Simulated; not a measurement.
# CuS2, a composed functional: a self-consistent calculation at fixed positions

Program: an electronic-structure code (development build), plane waves with its own PAW datasets. The cell is a known structure type with other elements put in, at an estimated volume. It was generated, and needn't be a real material.

## Input

Lengths are in Å, energies in eV and positions fractional. Keys for the starting density, mixing and convergence are left out.

```yaml
crystal:
  lattice:
    - [1.56403863, 2.70899465, 0.0]
    - [-1.56403863, 2.70899465, 0.0]
    - [-1.56403863, 0.9029952, 6.04827743]
  atoms:
    - { symbol: Cu, position: [0.0, 0.0, 0.0], spin: 1.0 }
    - { symbol: S, position: [0.25, 0.5, 0.75] }
    - { symbol: S, position: [0.417, 0.166, 0.251] }
kpoints:
  mp_grid: { grid: [7, 7, 3], shift: [0, 0, 0] }
magnetization:
  spin_polarized: true
scf:
  occupations: { method: fermi_dirac, width: 0.0665 }
hamiltonian:
  pseudopotentials: { kind: paw }
  xc: { exchange: pbe, correlation: pbe, exx: { coeff: 0.365 } }
basis:
  ecutwfc: 420
```

## Result

- Free energy: -8427.7615 eV per cell, -2809.2538 eV per atom (its zero depends on the PAW datasets)
- Energy extrapolated to zero smearing: -8427.7609 eV per cell
- Valence electrons: 31
- k-points at the start of the run: 44
- Spin: collinear
- Total spin moment of the cell: about 2.1 μB

Electrons near each atom are the smooth valence density's integral over a sphere (radii in Å: Cu 1.40, S 1.32). The spheres may overlap, only waves up to 11 Å⁻¹ are summed, and the values aren't ionic charges. The spin moments are the program's own, from other spheres that don't overlap.

| Atom | Electrons | Spin moment, μB |
|---|---|---|
| Cu 1 | 18.98 | 0.47 |
| S 2 | 5.15 | 0.58 |
| S 3 | 5.15 | 0.58 |

Long-wave Fourier components of the smooth valence density, as its integral over the cell times exp(-iG·r), in electrons:

| h k l | d, Å | Re | Im |
|---|---|---|---|
| 0 0 1 | 6.048 | 17.5 | 0.00 |
| 0 0 2 | 3.024 | 9.49 | 0.03 |
| 0 1 1 | 2.679 | 12.0 | -3.10 |
| 1 0 0 | 2.679 | 12.0 | -3.09 |
| 1 1 0 | 2.679 | 12.0 | 3.09 |
| 0 1 0 | 2.596 | 12.6 | -1.66 |
| 1 1 1 | 2.596 | 12.6 | 1.66 |
| 1 0 -1 | 2.596 | 12.6 | -1.66 |
| 0 1 2 | 2.326 | 13.4 | 1.21 |
| 1 0 1 | 2.326 | 13.4 | 1.21 |
| 1 1 -1 | 2.326 | 13.4 | -1.21 |
| 0 1 -1 | 2.171 | 13.0 | 1.66 |
| 1 0 -2 | 2.171 | 13.0 | 1.65 |
| 1 1 2 | 2.171 | 13.0 | -1.65 |

This state isn't known to be the ground state.
